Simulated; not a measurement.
# CH4, a composed functional: a self-consistent calculation at fixed positions

Program: an electronic-structure code (development build), plane waves with its own PAW datasets. The system is an isolated atom, molecule or cluster in a periodic box.

## Input

Lengths are in Å, energies in eV and positions fractional. Keys for the starting density, mixing and convergence are left out.

```yaml
crystal:
  lattice:
    - [10.123258, 0.0, 0.0]
    - [0.0, 10.148944, 0.0]
    - [0.0, 0.0, 10.106912]
  atoms:
    - { symbol: C, position: [0.525204549, 0.472755154, 0.508427676] }
    - { symbol: H, position: [0.488897926, 0.576563625, 0.568263392] }
    - { symbol: H, position: [0.42451077, 0.42495961, 0.498195801] }
    - { symbol: H, position: [0.557827866, 0.503293659, 0.425197338] }
    - { symbol: H, position: [0.57548923, 0.423436375, 0.574802662] }
kpoints:
  mp_grid: { grid: [1, 1, 1], shift: [0, 0, 0] }
magnetization:
  spin_polarized: false
scf:
  occupations: { method: fixed }
hamiltonian:
  pseudopotentials: { kind: paw }
  xc: { preset: r2scan0, exx: 0.396 }
basis:
  ecutwfc: 500
```

## Result

- Free energy: -315.3964 eV per cell, -63.0793 eV per atom (its zero depends on the PAW datasets)
- Valence electrons: 8
- k-points at the start of the run: 1
- Spin: not polarised

Electrons near each atom are the smooth valence density's integral over a sphere (radii in Å: C 1.06, H 0.66). The spheres may overlap, only waves up to 11 Å⁻¹ are summed, and the values aren't ionic charges.

| Atom | Electrons |
|---|---|
| C 1 | 4.67 |
| H 2 | 0.70 |
| H 3 | 0.83 |
| H 4 | 1.06 |
| H 5 | 1.03 |

Long-wave Fourier components of the smooth valence density, as its integral over the cell times exp(-iG·r), in electrons:

| h k l | d, Å | Re | Im |
|---|---|---|---|
| 0 1 0 | 10.149 | -7.30 | -1.06 |
| 1 0 0 | 10.123 | -7.35 | 0.88 |
| 0 0 1 | 10.107 | -7.38 | 0.59 |
| 1 1 0 | 7.167 | 6.83 | 0.09 |
| 1 -1 0 | 7.167 | 6.59 | -1.76 |
| 0 1 1 | 7.162 | 6.77 | 0.52 |
| 0 1 -1 | 7.162 | 6.70 | 1.50 |
| 1 0 1 | 7.152 | 6.74 | -1.32 |
| 1 0 -1 | 7.152 | 6.84 | -0.23 |
| 1 1 1 | 5.846 | -6.29 | 0.39 |
| 1 1 -1 | 5.846 | -6.32 | -0.69 |
| 1 -1 1 | 5.846 | -6.05 | 1.99 |
| 1 -1 -1 | 5.846 | -6.16 | 1.27 |
| 0 2 0 | 5.074 | 5.52 | 1.77 |

This state isn't known to be the ground state.
